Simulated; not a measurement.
# P2Ni2V, PBE +U: a self-consistent calculation at fixed positions

Program: an electronic-structure code (development build), plane waves with its own PAW datasets. The cell is a known structure type with other elements put in, then strained and with its atoms displaced. It was generated, and needn't be a real material.

## Input

Lengths are in Å, energies in eV and positions fractional. Keys for the starting density, mixing and convergence are left out.

```yaml
crystal:
  lattice:
    - [0.00455, 3.776494, -0.002253]
    - [3.762178, 0.00455, -0.005109]
    - [1.889541, 1.893246, -4.428096]
  atoms:
    - { symbol: P, position: [0.375877, 0.309615, 0.289559] }
    - { symbol: P, position: [0.634256, 0.630063, 0.745033] }
    - { symbol: Ni, position: [0.731057, 0.232801, 0.484031], spin: 2, spin_axis: [0.28771, 0.68102, -0.67338] }
    - { symbol: Ni, position: [0.217692, 0.736149, 0.4923], spin: 2, spin_axis: [-0.38804, 0.14263, 0.91054] }
    - { symbol: V, position: [0.976769, 0.011032, 0.998716], spin: 2, spin_axis: [0.28771, 0.68102, -0.67338] }
kpoints:
  mp_grid: { grid: [5, 5, 4], shift: [0.0, 0.0, 0.0] }
magnetization:
  noncollinear: true
  spin_orbit: false
scf:
  occupations: { method: fermi_dirac }
hamiltonian:
  pseudopotentials: { kind: paw }
  xc: pbe
  hubbard:
    projectors: all-electron-ortho-atomic
    sites:
      - { species: Ni, l: d, u: 6.68, j: 0.68 }
      - { species: V, l: d, u: 7.3, j: 0.86 }
basis:
  ecutwfc: 420
```

## Result

- Free energy: -16095.4031 eV per cell, -3219.0806 eV per atom (its zero depends on the PAW datasets)
- Energy extrapolated to zero smearing: -16095.3751 eV per cell
- Valence electrons: 59
- k-points at the start of the run: 100
- Spin: spinor wavefunctions
- Total spin moment of the cell: about (0.8, 1.7, -1.8) μB

Electrons near each atom are the smooth valence density's integral over a sphere (radii in Å: P 1.39, Ni 1.38, V 1.40). The spheres may overlap, only waves up to 11 Å⁻¹ are summed, and the values aren't ionic charges. The spin moments are the program's own, under a smooth weight round each atom that overlaps its neighbours', so an atom can show some of a neighbour's spin and they needn't add up to the total.

| Atom | Electrons | Spin moment (x, y, z), μB |
|---|---|---|
| P 1 | 5.87 | -0.01, -0.01, 0.01 |
| P 2 | 5.26 | -0.01, -0.02, 0.03 |
| Ni 3 | 18.82 | -0.02, -0.04, 0.04 |
| Ni 4 | 18.79 | -0.02, -0.04, 0.04 |
| V 5 | 11.72 | 0.69, 1.56, -1.61 |

Eigenvalues of the Hubbard occupation matrices (spin and orbital together):

- Ni 3 3d: 0.87 0.88 0.89 0.89 0.90 0.91 0.94 0.94 0.94 0.95
- Ni 4 3d: 0.87 0.88 0.88 0.89 0.90 0.91 0.94 0.94 0.94 0.95
- V 5 3d: 0.04 0.04 0.05 0.11 0.11 0.12 0.12 0.97 0.98 0.99

Long-wave Fourier components of the smooth valence density, as its integral over the cell times exp(-iG·r), in electrons:

| h k l | d, Å | Re | Im |
|---|---|---|---|
| 0 0 1 | 4.424 | -22.0 | -2.19 |
| 1 0 1 | 3.475 | 5.67 | 1.71 |
| 1 0 0 | 3.472 | 7.00 | 1.63 |
| 0 1 1 | 3.466 | 4.48 | -1.05 |
| 0 1 0 | 3.459 | 6.93 | -1.08 |
| 1 1 1 | 2.668 | -14.2 | -7.74 |
| 1 -1 0 | 2.662 | -15.8 | -0.62 |
| 1 0 2 | 2.326 | 7.79 | 0.64 |
| 0 1 2 | 2.324 | 9.43 | -0.04 |
| 1 0 -1 | 2.323 | 6.39 | 0.88 |
| 0 1 -1 | 2.318 | 8.45 | -0.06 |
| 1 1 2 | 2.288 | 28.0 | 9.92 |
| 1 1 0 | 2.282 | 28.8 | 6.47 |
| 1 -1 -1 | 2.282 | 29.8 | 1.15 |

This state isn't known to be the ground state.
